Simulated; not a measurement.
# F6NaCoCs2, PBE +U: a self-consistent calculation at fixed positions

Program: an electronic-structure code (development build), plane waves with its own PAW datasets. The cell is a known structure type with other elements put in, at an estimated volume. It was generated, and needn't be a real material.

## Input

Lengths are in Å, energies in eV and positions fractional. Keys for the starting density, mixing and convergence are left out.

```yaml
crystal:
  lattice:
    - [0.0, 4.329674, 4.329674]
    - [4.329674, 0.0, 4.329674]
    - [4.329674, 4.329674, 0.0]
  atoms:
    - { symbol: F, position: [0.785, 0.215, 0.215] }
    - { symbol: F, position: [0.215, 0.785, 0.215] }
    - { symbol: F, position: [0.215, 0.785, 0.785] }
    - { symbol: F, position: [0.785, 0.215, 0.785] }
    - { symbol: F, position: [0.215, 0.215, 0.785] }
    - { symbol: F, position: [0.785, 0.785, 0.215] }
    - { symbol: Na, position: [0.5, 0.5, 0.5] }
    - { symbol: Co, position: [0.0, 0.0, 0.0] }
    - { symbol: Cs, position: [0.25, 0.25, 0.25] }
    - { symbol: Cs, position: [0.75, 0.75, 0.75] }
kpoints:
  mp_grid: { grid: [4, 4, 4], shift: [0.0, 0.0, 0.0] }
magnetization:
  spin_polarized: true
scf:
  occupations: { method: fermi_dirac }
hamiltonian:
  pseudopotentials: { kind: paw }
  xc: pbe
  hubbard:
    projectors: all-electron-ortho-atomic
    sites:
      - { species: Co, l: d, u_eff: 3.96 }
      - { species: F, l: p, u_eff: 0.0 }
    v: [{ species: [Co, F], l: [d, p], v: 1.27, r_cut: 2.234 }]
basis:
  ecutwfc: 420
```

## Result

- Free energy: -22811.3372 eV per cell, -2281.1337 eV per atom (its zero depends on the PAW datasets)
- Energy extrapolated to zero smearing: -22811.3372 eV per cell
- Valence electrons: 86
- k-points at the start of the run: 8
- Spin: collinear, with every site's spin moment under 0.01 μB

Electrons near each atom are the smooth valence density's integral over a sphere (radii in Å: F 0.96, Na 1.40, Co 1.39, Cs 1.40). The spheres may overlap, only waves up to 11 Å⁻¹ are summed, and the values aren't ionic charges.

| Atom | Electrons |
|---|---|
| F 1 | 6.71 |
| F 2 | 6.71 |
| F 3 | 6.71 |
| F 4 | 6.71 |
| F 5 | 6.71 |
| F 6 | 6.71 |
| Na 7 | 8.19 |
| Co 8 | 17.98 |
| Cs 9 | 6.74 |
| Cs 10 | 6.74 |

Long-wave Fourier components of the smooth valence density, as the integral over the cell of the density times exp(-iG·r), in electrons:

| h k l | d, Å | Re | Im |
|---|---|---|---|
| 0 0 1 | 5.000 | 15.6 | 0.00 |
| 0 1 0 | 5.000 | 15.6 | 0.00 |
| 1 0 0 | 5.000 | 15.6 | 0.00 |
| 1 1 1 | 5.000 | 15.6 | 0.00 |
| 0 1 1 | 4.330 | 25.2 | 0.00 |
| 1 0 1 | 4.330 | 25.2 | 0.00 |
| 1 1 0 | 4.330 | 25.2 | 0.00 |
| 0 1 -1 | 3.062 | 16.4 | 0.00 |
| 1 0 -1 | 3.062 | 16.4 | 0.00 |
| 1 1 2 | 3.062 | 16.4 | 0.00 |
| 1 2 1 | 3.062 | 16.4 | 0.00 |
| 1 -1 0 | 3.062 | 16.4 | 0.00 |
| 2 1 1 | 3.062 | 16.4 | 0.00 |
| 0 1 2 | 2.611 | 3.41 | 0.00 |

This state isn't known to be the ground state.
